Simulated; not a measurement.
# Yb2C2N6H6Pd, PBE: a self-consistent calculation at fixed positions

Program: an electronic-structure code (development build), plane waves with its own PAW datasets. The cell is a crystal's, with a point defect. It was generated, and needn't be a real material.

## Input

Lengths are in Å, energies in eV and positions fractional. Keys for the starting density, mixing and convergence are left out.

```yaml
crystal:
  lattice:
    - [2.778915, 4.751643, -0.08518]
    - [-2.582478, 4.638224, -0.0226]
    - [-0.079366, -0.078919, 6.942604]
  atoms:
    - { symbol: Yb, position: [0.005139, 0.997309, 0.999061] }
    - { symbol: Yb, position: [0.985017, 0.006451, 0.502232] }
    - { symbol: C, position: [0.312229, 0.344583, 0.24856] }
    - { symbol: C, position: [0.668486, 0.664873, 0.750651] }
    - { symbol: "N", position: [0.300557, 0.088744, 0.244538] }
    - { symbol: "N", position: [0.930211, 0.386356, 0.746602] }
    - { symbol: "N", position: [0.59743, 0.320954, 0.244905] }
    - { symbol: "N", position: [0.691246, 0.910868, 0.758718] }
    - { symbol: "N", position: [0.076035, 0.606398, 0.255597] }
    - { symbol: "N", position: [0.397656, 0.681379, 0.754397] }
    - { symbol: H, position: [0.539213, 0.916209, 0.243759] }
    - { symbol: H, position: [0.085613, 0.443466, 0.749011] }
    - { symbol: H, position: [0.575605, 0.522195, 0.253518] }
    - { symbol: H, position: [0.487677, 0.06463, 0.754062] }
    - { symbol: H, position: [0.90941, 0.552058, 0.248053] }
    - { symbol: H, position: [0.430983, 0.485782, 0.748523] }
    - { symbol: Pd, position: [0.381411, 0.410245, 0.56778] }
kpoints:
  mp_grid: { grid: [4, 4, 3], shift: [0.5, 0.5, 0.0] }
magnetization:
  spin_polarized: false
scf:
  occupations: { method: fermi_dirac }
  lower_state_search: "off"
hamiltonian:
  pseudopotentials: { kind: paw }
  xc: pbe
basis:
  ecutwfc: 420
```

## Result

- Free energy: -37465.8605 eV per cell, -2203.8741 eV per atom (its zero depends on the PAW datasets)
- Energy extrapolated to zero smearing: -37465.7809 eV per cell
- Valence electrons: 110
- k-points at the start of the run: 24
- Spin: not polarised

Electrons near each atom are the smooth valence density's integral over a sphere (radii in Å: Yb 1.40, C 1.06, N 1.02, H 0.66, Pd 1.40). The spheres may overlap, only waves up to 11 Å⁻¹ are summed, and the values aren't ionic charges.

| Atom | Electrons |
|---|---|
| Yb 1 | 22.01 |
| Yb 2 | 22.08 |
| C 3 | 4.91 |
| C 4 | 4.75 |
| N 5 | 5.20 |
| N 6 | 5.24 |
| N 7 | 5.18 |
| N 8 | 5.39 |
| N 9 | 5.35 |
| N 10 | 5.44 |
| H 11 | 0.76 |
| H 12 | 0.95 |
| H 13 | 0.98 |
| H 14 | 1.03 |
| H 15 | 0.85 |
| H 16 | 1.36 |
| Pd 17 | 17.94 |

Long-wave Fourier components of the smooth valence density, as its integral over the cell times exp(-iG·r), in electrons:

| h k l | d, Å | Re | Im |
|---|---|---|---|
| 0 0 1 | 6.940 | -14.5 | 7.33 |
| 1 0 0 | 4.738 | 22.8 | -9.24 |
| 1 1 0 | 4.691 | 36.5 | 14.9 |
| 0 1 0 | 4.571 | 19.6 | -8.34 |
| 1 0 -1 | 3.971 | 14.7 | 10.6 |
| 1 1 -1 | 3.927 | -7.29 | -15.4 |
| 1 0 1 | 3.858 | 2.85 | 2.09 |
| 1 1 1 | 3.847 | 0.53 | -11.5 |
| 0 1 1 | 3.832 | 4.40 | 3.57 |
| 0 1 -1 | 3.803 | 17.5 | 11.8 |
| 0 0 2 | 3.470 | 12.7 | -9.95 |
| 1 0 -2 | 2.842 | 36.7 | -9.72 |
| 1 1 -2 | 2.820 | 31.2 | 10.4 |
| 0 1 2 | 2.775 | 25.2 | 2.64 |

This state isn't known to be the ground state.
